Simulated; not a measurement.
# Cl6K2Mn, r2SCAN: a self-consistent calculation at fixed positions

Program: an electronic-structure code (development build), plane waves with its own PAW datasets. The cell is strained, with displaced atoms. It was generated, and needn't be a real material.

## Input

Lengths are in Å, energies in eV and positions fractional. Keys for the starting density, mixing and convergence are left out.

```yaml
crystal:
  lattice:
    - [-0.088708, 4.699496, 4.696844]
    - [4.805161, -0.110296, 4.718431]
    - [4.765503, 4.681425, -0.070637]
  atoms:
    - { symbol: Cl, position: [0.791154, 0.243783, 0.222715] }
    - { symbol: Cl, position: [0.229107, 0.762435, 0.24976] }
    - { symbol: Cl, position: [0.22337, 0.766777, 0.760882] }
    - { symbol: Cl, position: [0.766349, 0.233715, 0.765187] }
    - { symbol: Cl, position: [0.216847, 0.214919, 0.77546] }
    - { symbol: Cl, position: [0.743246, 0.749409, 0.259286] }
    - { symbol: K, position: [0.273291, 0.219102, 0.238202] }
    - { symbol: K, position: [0.744554, 0.753135, 0.751117] }
    - { symbol: Mn, position: [0.96229, 0.010768, 0.013772] }
kpoints:
  mp_grid: { grid: [3, 3, 3], shift: [0.0, 0.0, 0.0] }
magnetization:
  spin_polarized: false
scf:
  occupations: { method: tetrahedron }
  lower_state_search: "off"
hamiltonian:
  pseudopotentials: { kind: paw }
  xc: r2scan
basis:
  ecutwfc: 500
```

## Result

- Free energy: -13502.2753 eV per cell, -1500.2528 eV per atom (its zero depends on the PAW datasets)
- Valence electrons: 75
- k-points at the start of the run: 14
- Spin: not polarised

Electrons near each atom are the smooth valence density's integral over a sphere (radii in Å: Cl 1.28, K 1.40, Mn 1.40). The spheres may overlap, only waves up to 11 Å⁻¹ are summed, and the values aren't ionic charges.

| Atom | Electrons |
|---|---|
| Cl 1 | 6.27 |
| Cl 2 | 6.21 |
| Cl 3 | 6.20 |
| Cl 4 | 6.29 |
| Cl 5 | 6.28 |
| Cl 6 | 6.21 |
| K 7 | 7.81 |
| K 8 | 7.80 |
| Mn 9 | 15.02 |

Long-wave Fourier components of the smooth valence density, as the integral over the cell of the density times exp(-iG·r), in electrons:

| h k l | d, Å | Re | Im |
|---|---|---|---|
| 0 1 0 | 5.576 | 17.7 | -0.49 |
| 1 0 0 | 5.541 | 16.1 | 3.01 |
| 0 0 1 | 5.516 | 16.1 | -1.12 |
| 1 1 1 | 5.407 | 14.3 | 1.19 |
| 0 1 1 | 4.828 | 9.95 | -4.13 |
| 1 0 1 | 4.744 | 9.61 | 2.79 |
| 1 1 0 | 4.742 | 9.81 | -1.31 |
| 1 -1 0 | 3.430 | 13.6 | 1.95 |
| 1 0 -1 | 3.401 | 13.9 | 1.87 |
| 0 1 -1 | 3.387 | 14.1 | -2.15 |
| 1 2 1 | 3.365 | 14.0 | 0.36 |
| 1 1 2 | 3.339 | 13.7 | 1.53 |
| 2 1 1 | 3.321 | 13.5 | 1.06 |
| 1 -1 -1 | 2.927 | 10.2 | 3.75 |

This state isn't known to be the ground state. Spin polarisation was switched off, and a magnetic state may lie much lower.
